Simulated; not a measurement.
# Se, r2SCAN: a self-consistent calculation at fixed positions

Program: an electronic-structure code (development build), plane waves with its own PAW datasets. The system is an isolated atom, molecule or cluster in a periodic box.

## Input

Lengths are in Å, energies in eV and positions fractional. Keys for the starting density, mixing and convergence are left out.

```yaml
crystal:
  lattice:
    - [9.022257, 0.0, 0.0]
    - [0.0, 9.432246, 0.0]
    - [0.0, 0.0, 8.866285]
  atoms:
    - { symbol: Se, position: [0.5, 0.5, 0.5], spin: 2.0 }
kpoints:
  mp_grid: { grid: [1, 1, 1], shift: [0.0, 0.0, 0.0] }
magnetization:
  spin_polarized: true
scf:
  occupations: { method: gaussian, width: 0.0784 }
hamiltonian:
  pseudopotentials: { kind: paw }
  xc: r2scan
basis:
  ecutwfc: 500
```

## Result

- Free energy: -5475.5984 eV per cell, -5475.5984 eV per atom (its zero depends on the PAW datasets)
- Energy extrapolated to zero smearing: -5475.5984 eV per cell
- Valence electrons: 16
- k-points at the start of the run: 1 (the crystal's symmetry wasn't imposed)
- Spin: collinear
- Total spin moment of the cell: about 2.0 μB

Electrons near each atom are the smooth valence density's integral over a sphere (radii in Å: Se 1.40). The spheres may overlap, only waves up to 11 Å⁻¹ are summed, and the values aren't ionic charges. The spin moments are the program's own, from other spheres that don't overlap.

| Atom | Electrons | Spin moment, μB |
|---|---|---|
| Se 1 | 14.48 | 2.00 |

Long-wave Fourier components of the smooth valence density, as its integral over the cell times exp(-iG·r), in electrons:

| h k l | d, Å | Re | Im |
|---|---|---|---|
| 0 1 0 | 9.432 | -15.2 | 0.00 |
| 1 0 0 | 9.022 | -15.2 | 0.00 |
| 0 0 1 | 8.866 | -15.2 | 0.00 |
| 1 1 0 | 6.520 | 14.6 | 0.00 |
| 1 -1 0 | 6.520 | 14.4 | 0.00 |
| 0 1 1 | 6.460 | 14.5 | 0.00 |
| 0 1 -1 | 6.460 | 14.4 | 0.00 |
| 1 0 1 | 6.324 | 14.3 | 0.00 |
| 1 0 -1 | 6.324 | 14.5 | 0.00 |
| 1 1 1 | 5.253 | -13.9 | 0.00 |
| 1 1 -1 | 5.253 | -13.9 | 0.00 |
| 1 -1 1 | 5.253 | -13.6 | 0.00 |
| 1 -1 -1 | 5.253 | -13.9 | 0.00 |
| 0 2 0 | 4.716 | 13.3 | 0.00 |

This state isn't known to be the ground state.
